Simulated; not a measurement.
# CoO2H, PBE: a self-consistent calculation at fixed positions

Program: an electronic-structure code (development build), plane waves with its own PAW datasets. The cell matches entry 9009884 of the Crystallography Open Database, at 1.019 times its volume per atom.

## Input

Lengths are in Å, energies in eV and positions fractional. Keys for the starting density, mixing and convergence are left out.

```yaml
crystal:
  lattice:
    - [1.4346324, 0.82828257, 4.41141159]
    - [-1.4346324, 0.82828257, 4.41141159]
    - [0.0, -1.65657521, 4.41141159]
  atoms:
    - { symbol: Co, position: [0.0, 0.0, 0.0], spin: 3, spin_axis: [1.0, 0.0, 0.0] }
    - { symbol: O, position: [0.4051, 0.4051, 0.4051] }
    - { symbol: O, position: [0.5949, 0.5949, 0.5949] }
    - { symbol: H, position: [0.5, 0.5, 0.5] }
kpoints:
  mp_grid: { grid: [7, 7, 7], shift: [0.5, 0.5, 0.5] }
magnetization:
  noncollinear: true
  spin_orbit: false
  spin_spiral: { q: [0.0, 0.0, 0.0] }
scf:
  occupations: { method: fermi_dirac }
hamiltonian:
  pseudopotentials: { kind: paw }
  xc: pbe
basis:
  ecutwfc: 420
```

## Result

- Free energy: -6276.0700 eV per cell, -1569.0175 eV per atom (its zero depends on the PAW datasets)
- Energy extrapolated to zero smearing: -6276.0689 eV per cell
- Valence electrons: 30
- k-points at the start of the run: 44
- Spin: spinor wavefunctions, with every site's spin moment under 0.01 μB

Electrons near each atom are the smooth valence density's integral over a sphere (radii in Å: Co 1.39, O 0.95, H 0.66). The spheres may overlap, only waves up to 11 Å⁻¹ are summed, and the values aren't ionic charges.

| Atom | Electrons |
|---|---|
| Co 1 | 17.88 |
| O 2 | 5.76 |
| O 3 | 5.76 |
| H 4 | 0.73 |

Long-wave Fourier components of the smooth valence density, as its integral over the cell times exp(-iG·r), in electrons:

| h k l | d, Å | Re | Im |
|---|---|---|---|
| 1 1 1 | 4.411 | 16.0 | 0.00 |
| 0 0 1 | 2.442 | 4.45 | 0.00 |
| 0 1 0 | 2.442 | 4.45 | 0.00 |
| 1 0 0 | 2.442 | 4.45 | 0.00 |
| 1 1 0 | 2.326 | 13.8 | 0.00 |
| 1 0 1 | 2.326 | 13.8 | 0.00 |
| 0 1 1 | 2.326 | 13.8 | 0.00 |
| 2 2 2 | 2.206 | 4.49 | 0.00 |
| 1 1 2 | 1.987 | 5.51 | 0.00 |
| 2 1 1 | 1.987 | 5.51 | 0.00 |
| 1 2 1 | 1.987 | 5.51 | 0.00 |
| 2 2 1 | 1.812 | 13.5 | 0.00 |
| 2 1 2 | 1.812 | 13.5 | 0.00 |
| 1 2 2 | 1.812 | 13.5 | 0.00 |

This state isn't known to be the ground state.
